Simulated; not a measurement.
# LaAg, r2SCAN: a self-consistent calculation at fixed positions

Program: an electronic-structure code (development build), plane waves with its own PAW datasets. The cell is disordered. It was generated, and needn't be a real material.

## Input

Lengths are in Å, energies in eV and positions fractional. Keys for the starting density, mixing and convergence are left out.

```yaml
crystal:
  lattice:
    - [3.826756, -0.131731, -0.340512]
    - [-0.49536, 4.012353, 0.263936]
    - [-0.13966, -0.343797, 3.635373]
  atoms:
    - { symbol: La, position: [0.532964, 0.285849, 0.100879] }
    - { symbol: Ag, position: [0.924599, 0.819572, 0.661991] }
kpoints:
  mp_grid: { grid: [5, 5, 5], shift: [0.0, 0.0, 0.5] }
magnetization:
  spin_polarized: false
scf:
  occupations: { method: fermi_dirac }
  lower_state_search: "off"
hamiltonian:
  pseudopotentials: { kind: paw }
  xc: r2scan
basis:
  ecutwfc: 500
```

## Result

- Free energy: -13868.8347 eV per cell, -6934.4173 eV per atom (its zero depends on the PAW datasets)
- Energy extrapolated to zero smearing: -13868.7969 eV per cell
- Valence electrons: 30
- k-points at the start of the run: 63
- Spin: not polarised

Electrons near each atom are the smooth valence density's integral over a sphere (radii in Å: La 1.40, Ag 1.40). The spheres may overlap, only waves up to 11 Å⁻¹ are summed, and the values aren't ionic charges.

| Atom | Electrons |
|---|---|
| La 1 | 8.21 |
| Ag 2 | 18.16 |

Long-wave Fourier components of the smooth valence density, as its integral over the cell times exp(-iG·r), in electrons:

| h k l | d, Å | Re | Im |
|---|---|---|---|
| 0 1 0 | 3.994 | 5.03 | 7.83 |
| 1 0 0 | 3.762 | 7.60 | 7.79 |
| 0 0 1 | 3.623 | -3.30 | 9.08 |
| 1 -1 0 | 2.998 | 10.0 | -11.6 |
| 1 0 -1 | 2.795 | -4.08 | -13.3 |
| 0 1 -1 | 2.745 | 7.80 | -12.9 |
| 0 1 1 | 2.626 | -13.5 | -3.33 |
| 1 1 0 | 2.537 | 0.79 | 13.5 |
| 1 0 1 | 2.457 | -10.8 | 7.47 |
| 1 -1 -1 | 2.392 | -8.00 | -5.66 |
| 1 -1 1 | 2.235 | -0.21 | 7.71 |
| 1 1 -1 | 2.200 | 7.70 | -2.59 |
| 0 2 0 | 1.997 | -6.55 | 6.96 |
| 1 1 1 | 1.974 | -5.52 | -3.85 |

This state isn't known to be the ground state.
